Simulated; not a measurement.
# Cr4O8Fe2, a composed functional: a self-consistent calculation at fixed positions

Program: an electronic-structure code (development build), plane waves with its own PAW datasets. The cell is a known structure type with other elements put in, at an estimated volume. It was generated, and needn't be a real material.

## Input

Lengths are in Å, energies in eV and positions fractional. Keys for the starting density, mixing and convergence are left out.

```yaml
crystal:
  lattice:
    - [0.0, 3.85242876, 3.85242876]
    - [3.85242876, 0.0, 3.85242876]
    - [3.85242876, 3.85242876, 0.0]
  atoms:
    - { symbol: Cr, position: [0.625, 0.625, 0.625] }
    - { symbol: Cr, position: [0.125, 0.625, 0.625] }
    - { symbol: Cr, position: [0.625, 0.625, 0.125] }
    - { symbol: Cr, position: [0.625, 0.125, 0.625] }
    - { symbol: O, position: [0.361, 0.361, 0.361] }
    - { symbol: O, position: [0.333, 0.889, 0.889] }
    - { symbol: O, position: [0.361, 0.361, 0.917] }
    - { symbol: O, position: [0.889, 0.333, 0.889] }
    - { symbol: O, position: [0.917, 0.361, 0.361] }
    - { symbol: O, position: [0.889, 0.889, 0.889] }
    - { symbol: O, position: [0.361, 0.917, 0.361] }
    - { symbol: O, position: [0.889, 0.889, 0.333] }
    - { symbol: Fe, position: [0.0, 0.0, 0.0] }
    - { symbol: Fe, position: [0.25, 0.25, 0.25] }
kpoints:
  mp_grid: { grid: [4, 4, 4], shift: [0.0, 0.0, 0.0] }
magnetization:
  spin_polarized: false
scf:
  occupations: { method: fermi_dirac }
  lower_state_search: "off"
hamiltonian:
  pseudopotentials: { kind: paw }
  xc: { exchange: r2scan, correlation: pbe }
basis:
  ecutwfc: 500
```

## Result

- Free energy: -27033.4773 eV per cell, -1930.9627 eV per atom (its zero depends on the PAW datasets)
- Energy extrapolated to zero smearing: -27033.3079 eV per cell
- Valence electrons: 136
- k-points at the start of the run: 8
- Spin: not polarised

Electrons near each atom are the smooth valence density's integral over a sphere (radii in Å: Cr 1.40, O 0.95, Fe 1.40). The spheres may overlap, only waves up to 11 Å⁻¹ are summed, and the values aren't ionic charges.

| Atom | Electrons |
|---|---|
| Cr 1 | 14.13 |
| Cr 2 | 14.13 |
| Cr 3 | 14.13 |
| Cr 4 | 14.13 |
| O 5 | 6.19 |
| O 6 | 6.19 |
| O 7 | 6.19 |
| O 8 | 6.19 |
| O 9 | 6.19 |
| O 10 | 6.19 |
| O 11 | 6.19 |
| O 12 | 6.19 |
| Fe 13 | 22.45 |
| Fe 14 | 22.45 |

Long-wave Fourier components of the smooth valence density, as its integral over the cell times exp(-iG·r), in electrons:

| h k l | d, Å | Re | Im |
|---|---|---|---|
| 0 0 1 | 4.448 | 1.09 | -1.09 |
| 0 1 0 | 4.448 | 1.09 | -1.09 |
| 1 0 0 | 4.448 | 1.09 | -1.09 |
| 1 1 1 | 4.448 | 1.09 | 1.09 |
| 0 1 -1 | 2.724 | 22.5 | 0.00 |
| 1 0 -1 | 2.724 | 22.5 | 0.00 |
| 1 1 2 | 2.724 | 22.5 | 0.00 |
| 1 2 1 | 2.724 | 22.5 | 0.00 |
| 1 -1 0 | 2.724 | 22.5 | 0.00 |
| 2 1 1 | 2.724 | 22.5 | 0.00 |
| 0 1 2 | 2.323 | 21.5 | 21.5 |
| 0 2 1 | 2.323 | 21.5 | 21.5 |
| 1 0 2 | 2.323 | 21.5 | 21.5 |
| 1 1 -1 | 2.323 | 21.5 | -21.5 |

This state isn't known to be the ground state.
